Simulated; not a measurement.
# Br2Li2O4H8, r2SCAN: a self-consistent calculation at fixed positions

Program: an electronic-structure code (development build), plane waves with its own PAW datasets. The cell is strained, with displaced atoms. It was generated, and needn't be a real material.

## Input

Lengths are in Å, energies in eV and positions fractional. Keys for the starting density, mixing and convergence are left out.

```yaml
crystal:
  lattice:
    - [5.205171, -0.125095, 0.034995]
    - [2.461126, 5.939996, 0.090276]
    - [0.84456, 2.84922, 5.671697]
  atoms:
    - { symbol: Br, position: [0.227474, 0.133539, 0.228814] }
    - { symbol: Br, position: [0.757551, 0.868956, 0.764179] }
    - { symbol: Li, position: [0.305346, 0.365612, 0.486476] }
    - { symbol: Li, position: [0.682906, 0.601643, 0.527123] }
    - { symbol: O, position: [0.972295, 0.738296, 0.276922] }
    - { symbol: O, position: [0.018245, 0.291409, 0.684773] }
    - { symbol: O, position: [0.590069, 0.48949, 0.316283] }
    - { symbol: O, position: [0.38205, 0.520316, 0.720049] }
    - { symbol: H, position: [0.974717, 0.834326, 0.339499] }
    - { symbol: H, position: [0.002834, 0.144896, 0.670743] }
    - { symbol: H, position: [0.819843, 0.388641, 0.294886] }
    - { symbol: H, position: [0.193112, 0.616851, 0.709889] }
    - { symbol: H, position: [0.605632, 0.608834, 0.128123] }
    - { symbol: H, position: [0.399212, 0.389648, 0.854115] }
    - { symbol: H, position: [0.969452, 0.777851, 0.125717] }
    - { symbol: H, position: [0.021156, 0.214592, 0.867871] }
kpoints:
  mp_grid: { grid: [4, 4, 3], shift: [0.5, 0.5, 0.5] }
magnetization:
  spin_polarized: false
scf:
  occupations: { method: fermi_dirac, width: 0.0377 }
  lower_state_search: "off"
hamiltonian:
  pseudopotentials: { kind: paw }
  xc: r2scan
basis:
  ecutwfc: 500
```

## Result

- Free energy: -8404.7990 eV per cell, -525.2999 eV per atom (its zero depends on the PAW datasets)
- Energy extrapolated to zero smearing: -8404.7990 eV per cell
- Valence electrons: 52
- k-points at the start of the run: 24
- Spin: not polarised

Electrons near each atom are the smooth valence density's integral over a sphere (radii in Å: Br 1.40, Li 1.40, O 0.95, H 0.66). The spheres may overlap, only waves up to 11 Å⁻¹ are summed, and the values aren't ionic charges.

| Atom | Electrons |
|---|---|
| Br 1 | 6.12 |
| Br 2 | 6.12 |
| Li 3 | 3.31 |
| Li 4 | 3.34 |
| O 5 | 6.20 |
| O 6 | 5.96 |
| O 7 | 5.81 |
| O 8 | 6.17 |
| H 9 | 1.28 |
| H 10 | 0.92 |
| H 11 | 0.68 |
| H 12 | 1.11 |
| H 13 | 0.78 |
| H 14 | 1.40 |
| H 15 | 1.30 |
| H 16 | 0.89 |

Long-wave Fourier components of the smooth valence density, as its integral over the cell times exp(-iG·r), in electrons:

| h k l | d, Å | Re | Im |
|---|---|---|---|
| 0 0 1 | 5.630 | -9.24 | 0.26 |
| 0 1 0 | 5.317 | -10.3 | 0.19 |
| 0 1 1 | 5.270 | 10.4 | 0.15 |
| 1 0 0 | 4.850 | 3.53 | -0.33 |
| 1 1 0 | 4.418 | -0.74 | 0.33 |
| 1 1 1 | 4.235 | -3.32 | 1.04 |
| 1 0 -1 | 3.775 | 0.08 | 0.14 |
| 1 0 1 | 3.581 | 1.57 | -1.09 |
| 0 1 -1 | 3.197 | 1.95 | 2.40 |
| 0 1 2 | 3.167 | -1.44 | -2.85 |
| 1 -1 -1 | 3.142 | 16.4 | 1.11 |
| 1 2 1 | 3.096 | 2.54 | -1.16 |
| 1 -1 0 | 3.093 | 15.9 | 0.86 |
| 1 1 -1 | 3.018 | -0.46 | 1.67 |

This state isn't known to be the ground state.
